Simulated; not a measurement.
# MoTe2Pt2, r2SCAN: a self-consistent calculation at fixed positions

Program: an electronic-structure code (development build), plane waves with its own PAW datasets. The cell is a crystal's, with a point defect. It was generated, and needn't be a real material.

## Input

Lengths are in Å, energies in eV and positions fractional. Keys for the starting density, mixing and convergence are left out.

```yaml
crystal:
  lattice:
    - [5.326908, 0.020848, -0.034639]
    - [0.020088, 5.10079, -0.020975]
    - [-0.058423, -0.036715, 9.004234]
  atoms:
    - { symbol: Mo, position: [0.008527, 0.030761, 0.547511] }
    - { symbol: Te, position: [0.961961, 0.960034, 0.983508] }
    - { symbol: Te, position: [0.473089, 0.482481, 0.981404] }
    - { symbol: Pt, position: [0.999426, 0.499659, 0.286469] }
    - { symbol: Pt, position: [0.539084, 0.029591, 0.719667] }
kpoints:
  mp_grid: { grid: [4, 4, 2], shift: [0.0, 0.5, 0.0] }
magnetization:
  spin_polarized: false
scf:
  occupations: { method: fermi_dirac, width: 0.041 }
  lower_state_search: "off"
hamiltonian:
  pseudopotentials: { kind: paw }
  xc: r2scan
basis:
  ecutwfc: 500
```

## Result

- Free energy: -44017.3769 eV per cell, -8803.4754 eV per atom (its zero depends on the PAW datasets)
- Energy extrapolated to zero smearing: -44017.3435 eV per cell
- Valence electrons: 82
- k-points at the start of the run: 16
- Spin: not polarised

Electrons near each atom are the smooth valence density's integral over a sphere (radii in Å: Mo 1.40, Te 1.40, Pt 1.40). The spheres may overlap, only waves up to 11 Å⁻¹ are summed, and the values aren't ionic charges.

| Atom | Electrons |
|---|---|
| Mo 1 | 11.85 |
| Te 2 | 13.76 |
| Te 3 | 13.74 |
| Pt 4 | 16.48 |
| Pt 5 | 16.53 |

Long-wave Fourier components of the smooth valence density, as its integral over the cell times exp(-iG·r), in electrons:

| h k l | d, Å | Re | Im |
|---|---|---|---|
| 0 0 1 | 9.003 | 10.2 | 7.15 |
| 1 0 0 | 5.326 | 11.2 | 4.09 |
| 0 1 0 | 5.101 | 10.0 | -3.13 |
| 1 0 -1 | 4.611 | -7.31 | 25.5 |
| 1 0 1 | 4.559 | -13.8 | -24.0 |
| 0 0 2 | 4.502 | 6.24 | 0.60 |
| 0 1 -1 | 4.453 | -12.1 | -26.1 |
| 0 1 1 | 4.423 | -6.23 | 34.1 |
| 1 1 0 | 3.698 | 4.54 | 11.2 |
| 1 -1 0 | 3.670 | 5.24 | 2.55 |
| 1 0 -2 | 3.460 | 6.31 | -7.33 |
| 1 1 -1 | 3.439 | 21.2 | 3.10 |
| 1 0 2 | 3.417 | 7.80 | 2.40 |
| 1 1 1 | 3.403 | 10.6 | 14.2 |

This state isn't known to be the ground state.
